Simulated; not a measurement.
# Tl4O2, PBE: a self-consistent calculation at fixed positions

Program: an electronic-structure code (development build), plane waves with its own PAW datasets. The cell is disordered. It was generated, and needn't be a real material.

## Input

Lengths are in Å, energies in eV and positions fractional. Keys for the starting density, mixing and convergence are left out.

```yaml
crystal:
  lattice:
    - [5.518436, -0.782521, -0.404332]
    - [-1.148636, 5.604117, 0.170676]
    - [0.129911, 0.920402, 4.786436]
  atoms:
    - { symbol: Tl, position: [0.619754, 0.949645, 0.541945] }
    - { symbol: Tl, position: [0.017726, 0.819301, 0.218964] }
    - { symbol: Tl, position: [0.206962, 0.197949, 0.644809] }
    - { symbol: Tl, position: [0.426607, 0.580949, 0.099454] }
    - { symbol: O, position: [0.518116, 0.16865, 0.056311] }
    - { symbol: O, position: [0.937765, 0.339128, 0.210452] }
kpoints:
  mp_grid: { grid: [4, 4, 4], shift: [0.0, 0.0, 0.5] }
magnetization:
  spin_polarized: false
scf:
  occupations: { method: fermi_dirac }
  lower_state_search: "off"
hamiltonian:
  pseudopotentials: { kind: paw }
  xc: pbe
basis:
  ecutwfc: 420
```

## Result

- Free energy: -46906.3275 eV per cell, -7817.7212 eV per atom (its zero depends on the PAW datasets)
- Energy extrapolated to zero smearing: -46906.2780 eV per cell
- Valence electrons: 64
- k-points at the start of the run: 32
- Spin: not polarised

Electrons near each atom are the smooth valence density's integral over a sphere (radii in Å: Tl 1.40, O 0.95). The spheres may overlap, only waves up to 11 Å⁻¹ are summed, and the values aren't ionic charges.

| Atom | Electrons |
|---|---|
| Tl 1 | 11.22 |
| Tl 2 | 11.21 |
| Tl 3 | 11.23 |
| Tl 4 | 11.24 |
| O 5 | 5.37 |
| O 6 | 5.37 |

Long-wave Fourier components of the smooth valence density, as its integral over the cell times exp(-iG·r), in electrons:

| h k l | d, Å | Re | Im |
|---|---|---|---|
| 0 1 0 | 5.282 | 8.21 | -1.81 |
| 1 0 0 | 5.261 | -4.12 | -5.78 |
| 0 0 1 | 4.768 | 0.91 | -12.3 |
| 1 -1 0 | 4.556 | 5.84 | 5.45 |
| 0 1 1 | 3.947 | -3.21 | 9.17 |
| 1 -1 -1 | 3.616 | 3.04 | -10.8 |
| 1 0 -1 | 3.534 | -7.13 | 3.64 |
| 1 0 1 | 3.532 | 0.20 | -8.82 |
| 0 1 -1 | 3.237 | -19.9 | -4.60 |
| 1 1 0 | 3.231 | -4.26 | 4.46 |
| 1 -1 1 | 3.045 | -3.98 | -0.52 |
| 1 1 1 | 2.837 | 17.8 | -8.52 |
| 1 -2 0 | 2.753 | -2.22 | -6.56 |
| 2 -1 0 | 2.744 | -1.04 | -20.4 |

This state isn't known to be the ground state.
